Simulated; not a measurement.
# BaYb2CuS5, PBE: a self-consistent calculation at fixed positions

Program: an electronic-structure code (development build), plane waves with its own PAW datasets. The cell is a known structure type with other elements put in, then strained and with its atoms displaced. It was generated, and needn't be a real material.

## Input

Lengths are in Å, energies in eV and positions fractional. Keys for the starting density, mixing and convergence are left out.

```yaml
crystal:
  lattice:
    - [-0.013848, 6.466277, -0.13845]
    - [4.295525, -0.009087, 0.004164]
    - [2.134701, 3.362516, -6.412118]
  atoms:
    - { symbol: Ba, position: [0.490801, 0.482005, 0.004861] }
    - { symbol: Yb, position: [0.200796, 0.643746, 0.588969] }
    - { symbol: Yb, position: [0.776912, 0.283249, 0.422515] }
    - { symbol: Cu, position: [0.004475, 0.984837, 0.995104] }
    - { symbol: S, position: [0.409884, 0.14167, 0.689511] }
    - { symbol: S, position: [0.88943, 0.160508, 0.702972] }
    - { symbol: S, position: [0.623361, 0.811081, 0.312673] }
    - { symbol: S, position: [0.110959, 0.885776, 0.298108] }
    - { symbol: S, position: [0.987838, 0.473632, 0.013989] }
kpoints:
  mp_grid: { grid: [3, 5, 3], shift: [0.5, 0.5, 0.0] }
magnetization:
  spin_polarized: false
scf:
  occupations: { method: fermi_dirac }
  lower_state_search: "off"
hamiltonian:
  pseudopotentials: { kind: paw }
  xc: pbe
basis:
  ecutwfc: 420
```

## Result

- Free energy: -44685.2497 eV per cell, -4965.0277 eV per atom (its zero depends on the PAW datasets)
- Energy extrapolated to zero smearing: -44685.0412 eV per cell
- Valence electrons: 107
- k-points at the start of the run: 23
- Spin: not polarised

Electrons near each atom are the smooth valence density's integral over a sphere (radii in Å: Ba 1.40, Yb 1.40, Cu 1.40, S 1.32). The spheres may overlap, only waves up to 11 Å⁻¹ are summed, and the values aren't ionic charges.

| Atom | Electrons |
|---|---|
| Ba 1 | 7.37 |
| Yb 2 | 22.27 |
| Yb 3 | 22.48 |
| Cu 4 | 18.92 |
| S 5 | 5.61 |
| S 6 | 5.50 |
| S 7 | 5.51 |
| S 8 | 5.46 |
| S 9 | 5.68 |

Long-wave Fourier components of the smooth valence density, as its integral over the cell times exp(-iG·r), in electrons:

| h k l | d, Å | Re | Im |
|---|---|---|---|
| 0 0 1 | 6.341 | -14.0 | 1.24 |
| 1 0 1 | 5.859 | 27.3 | -0.74 |
| 1 0 0 | 5.661 | 25.0 | 0.97 |
| 0 1 0 | 4.071 | 0.22 | -3.59 |
| 0 1 1 | 4.066 | 12.6 | 0.72 |
| 1 0 2 | 3.608 | -12.7 | 0.19 |
| 1 -1 0 | 3.584 | -17.5 | 3.52 |
| 1 1 1 | 3.570 | -18.7 | -7.52 |
| 1 0 -1 | 3.470 | -9.28 | -3.18 |
| 2 0 1 | 3.231 | 43.8 | 5.06 |
| 0 0 2 | 3.170 | 29.4 | -0.96 |
| 1 -1 1 | 3.154 | 39.8 | -8.17 |
| 1 1 2 | 3.141 | 46.2 | 10.2 |
| 1 -1 -1 | 3.087 | 46.8 | -4.11 |

This state isn't known to be the ground state.
